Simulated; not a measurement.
# CoCa15O16, PBE +U: a self-consistent calculation at fixed positions

Program: an electronic-structure code (development build), plane waves with its own PAW datasets. The cell is a crystal's, with a point defect. It was generated, and needn't be a real material.

## Input

Lengths are in Å, energies in eV and positions fractional. Keys for the starting density, mixing and convergence are left out.

```yaml
crystal:
  lattice:
    - [-4.8110087, 4.8110087, 4.8110087]
    - [4.8110087, -4.8110087, 4.8110087]
    - [4.8110087, 4.8110087, -4.8110087]
  atoms:
    - { symbol: Co, position: [0.0, 0.0, 0.0], spin: 5.0 }
    - { symbol: Ca, position: [0.0, 0.25, 0.75] }
    - { symbol: Ca, position: [0.0, 0.5, 0.5] }
    - { symbol: Ca, position: [0.0, 0.75, 0.25] }
    - { symbol: Ca, position: [0.25, 0.0, 0.75] }
    - { symbol: Ca, position: [0.25, 0.25, 0.5] }
    - { symbol: Ca, position: [0.25, 0.5, 0.25] }
    - { symbol: Ca, position: [0.25, 0.75, 0.0] }
    - { symbol: Ca, position: [0.5, 0.0, 0.5] }
    - { symbol: Ca, position: [0.5, 0.25, 0.25] }
    - { symbol: Ca, position: [0.5, 0.5, 0.0] }
    - { symbol: Ca, position: [0.5, 0.75, 0.75] }
    - { symbol: Ca, position: [0.75, 0.0, 0.25] }
    - { symbol: Ca, position: [0.75, 0.25, 0.0] }
    - { symbol: Ca, position: [0.75, 0.5, 0.75] }
    - { symbol: Ca, position: [0.75, 0.75, 0.5] }
    - { symbol: O, position: [0.5, 0.5, 0.5] }
    - { symbol: O, position: [0.5, 0.75, 0.25] }
    - { symbol: O, position: [0.5, 0.0, 0.0] }
    - { symbol: O, position: [0.5, 0.25, 0.75] }
    - { symbol: O, position: [0.75, 0.5, 0.25] }
    - { symbol: O, position: [0.751669458, 0.751669458, 0.0] }
    - { symbol: O, position: [0.751669458, 0.0, 0.751669458] }
    - { symbol: O, position: [0.75, 0.25, 0.5] }
    - { symbol: O, position: [0.0, 0.5, 0.0] }
    - { symbol: O, position: [0.0, 0.751669458, 0.751669458] }
    - { symbol: O, position: [0.0, 0.0, 0.5] }
    - { symbol: O, position: [0.0, 0.248330542, 0.248330542] }
    - { symbol: O, position: [0.25, 0.5, 0.75] }
    - { symbol: O, position: [0.25, 0.75, 0.5] }
    - { symbol: O, position: [0.248330542, 0.0, 0.248330542] }
    - { symbol: O, position: [0.248330542, 0.248330542, 0.0] }
kpoints:
  mp_grid: { grid: [3, 3, 3], shift: [0.5, 0.5, 0.5] }
magnetization:
  spin_polarized: true
scf:
  occupations: { method: fermi_dirac, width: 0.0169 }
hamiltonian:
  pseudopotentials: { kind: paw }
  xc: pbe
  hubbard:
    projectors: all-electron-ortho-atomic
    sites: [{ species: Co, l: d, u_eff: 5.2 }]
basis:
  ecutwfc: 420
total_charge: 2
```

## Result

- Free energy: -41521.4187 eV per cell, -1297.5443 eV per atom (its zero depends on the PAW datasets)
- Energy extrapolated to zero smearing: -41521.4084 eV per cell
- Valence electrons: 261
- k-points at the start of the run: 14 (the crystal's symmetry wasn't imposed)
- Spin: collinear

Electrons near each atom are the smooth valence density's integral over a sphere (radii in Å: Co 1.39, Ca 1.40, O 0.95). The spheres may overlap, only waves up to 11 Å⁻¹ are summed, and the values aren't ionic charges. The spin moments are the program's own, from other spheres that don't overlap.

| Atom | Electrons | Spin moment, μB |
|---|---|---|
| Co 1 | 15.67 | 2.69 |
| Ca 2 | 8.62 | 0.00 |
| Ca 3 | 8.61 | 0.00 |
| Ca 4 | 8.62 | 0.00 |
| Ca 5 | 8.62 | 0.00 |
| Ca 6 | 8.62 | 0.00 |
| Ca 7 | 8.62 | 0.00 |
| Ca 8 | 8.62 | 0.00 |
| Ca 9 | 8.61 | 0.00 |
| Ca 10 | 8.62 | 0.00 |
| Ca 11 | 8.61 | 0.00 |
| Ca 12 | 8.62 | 0.00 |
| Ca 13 | 8.62 | 0.00 |
| Ca 14 | 8.62 | 0.00 |
| Ca 15 | 8.62 | 0.00 |
| Ca 16 | 8.62 | 0.00 |
| O 17 | 5.63 | -0.02 |
| O 18 | 5.63 | -0.04 |
| O 19 | 5.63 | -0.02 |
| O 20 | 5.63 | -0.04 |
| O 21 | 5.63 | -0.04 |
| O 22 | 5.59 | -0.08 |
| O 23 | 5.59 | -0.08 |
| O 24 | 5.63 | -0.04 |
| O 25 | 5.63 | -0.02 |
| O 26 | 5.59 | -0.08 |
| O 27 | 5.63 | -0.02 |
| O 28 | 5.59 | -0.08 |
| O 29 | 5.63 | -0.04 |
| O 30 | 5.63 | -0.04 |
| O 31 | 5.59 | -0.08 |
| O 32 | 5.59 | -0.08 |

Eigenvalues of the Hubbard occupation matrices (spin up; spin down):

- Co 1 3d: 0.98 0.98 1.00 1.00 1.00; 0.03 0.10 0.10 1.00 1.00

Long-wave Fourier components of the smooth valence density, as its integral over the cell times exp(-iG·r), in electrons:

| h k l | d, Å | Re | Im |
|---|---|---|---|
| 0 0 1 | 6.804 | 7.28 | 0.00 |
| 0 1 0 | 6.804 | 7.29 | 0.00 |
| 0 1 -1 | 6.804 | 7.29 | 0.00 |
| 1 0 0 | 6.804 | 7.28 | 0.00 |
| 1 0 -1 | 6.804 | 7.28 | 0.00 |
| 1 -1 0 | 6.804 | 7.29 | 0.00 |
| 1 1 -1 | 4.811 | 6.92 | 0.00 |
| 1 -1 1 | 4.811 | 6.92 | 0.00 |
| 1 -1 -1 | 4.811 | 6.92 | 0.00 |
| 0 1 1 | 3.928 | 7.22 | 0.00 |
| 0 1 -2 | 3.928 | 7.22 | 0.00 |
| 1 0 1 | 3.928 | 7.21 | 0.00 |
| 1 0 -2 | 3.928 | 7.21 | 0.00 |
| 1 -2 0 | 3.928 | 7.23 | 0.00 |

This state isn't known to be the ground state.
